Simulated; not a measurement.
# Ru3LaB3O4GeLi, PBE: a self-consistent calculation at fixed positions

Program: an electronic-structure code (development build), plane waves with its own PAW datasets. The cell is a stack of two films. It was generated, and needn't be a real material.

## Input

Lengths are in Å, energies in eV and positions fractional. Keys for the starting density, mixing and convergence are left out.

```yaml
crystal:
  lattice:
    - [5.122009, -0.006948, 0.016643]
    - [2.473222, -4.42289, 0.009832]
    - [0.024065, -0.00307, 7.418522]
  atoms:
    - { symbol: Ru, position: [0.807852, 0.263359, 0.130898] }
    - { symbol: Ru, position: [0.285603, 0.289169, 0.125862] }
    - { symbol: Ru, position: [0.797279, 0.791093, 0.128009] }
    - { symbol: La, position: [0.287645, 0.794957, 0.380388] }
    - { symbol: B, position: [0.630725, 0.102675, 0.370411] }
    - { symbol: B, position: [0.956422, 0.439914, 0.380944] }
    - { symbol: B, position: [0.553504, 0.430839, 0.77933] }
    - { symbol: O, position: [0.599534, 0.574368, 0.632789] }
    - { symbol: O, position: [0.303227, 0.34816, 0.741083] }
    - { symbol: O, position: [0.837229, 0.132225, 0.814234] }
    - { symbol: O, position: [0.492533, 0.68149, 0.880839] }
    - { symbol: Ge, position: [0.21725, 0.094432, 0.871525] }
    - { symbol: Li, position: [0.92093, 0.766423, 0.681535] }
kpoints:
  mp_grid: { grid: [4, 4, 3], shift: [0.0, 0.5, 0.5] }
magnetization:
  spin_polarized: false
scf:
  occupations: { method: fermi_dirac }
  lower_state_search: "off"
hamiltonian:
  pseudopotentials: { kind: paw }
  xc: pbe
basis:
  ecutwfc: 420
```

## Result

- Free energy: -31118.5321 eV per cell, -2393.7332 eV per atom (its zero depends on the PAW datasets)
- Energy extrapolated to zero smearing: -31118.3815 eV per cell
- Valence electrons: 109
- k-points at the start of the run: 24
- Spin: not polarised

Electrons near each atom are the smooth valence density's integral over a sphere (radii in Å: Ru 1.40, La 1.40, B 1.15, O 0.95, Ge 1.40, Li 1.40). The spheres may overlap, only waves up to 11 Å⁻¹ are summed, and the values aren't ionic charges.

| Atom | Electrons |
|---|---|
| Ru 1 | 15.42 |
| Ru 2 | 15.54 |
| Ru 3 | 15.31 |
| La 4 | 8.30 |
| B 5 | 2.49 |
| B 6 | 2.40 |
| B 7 | 5.29 |
| O 8 | 5.83 |
| O 9 | 5.76 |
| O 10 | 5.78 |
| O 11 | 5.88 |
| Ge 12 | 14.01 |
| Li 13 | 2.96 |

Long-wave Fourier components of the smooth valence density, as its integral over the cell times exp(-iG·r), in electrons:

| h k l | d, Å | Re | Im |
|---|---|---|---|
| 0 0 1 | 7.418 | 30.5 | -8.25 |
| 1 0 0 | 4.467 | -1.74 | -0.04 |
| 0 1 0 | 4.420 | 2.15 | -14.2 |
| 1 1 0 | 4.396 | -3.07 | -7.91 |
| 1 0 1 | 3.836 | 14.9 | -5.25 |
| 1 0 -1 | 3.818 | -5.57 | 8.80 |
| 0 1 1 | 3.798 | 7.35 | -15.2 |
| 0 1 -1 | 3.796 | 7.41 | -15.2 |
| 1 1 1 | 3.792 | 0.35 | 5.57 |
| 1 1 -1 | 3.772 | -18.8 | -8.99 |
| 0 0 2 | 3.709 | -12.8 | -12.6 |
| 1 0 2 | 2.861 | 19.5 | -3.81 |
| 1 0 -2 | 2.846 | -20.6 | 2.29 |
| 1 1 2 | 2.843 | 14.8 | 5.54 |

This state isn't known to be the ground state.
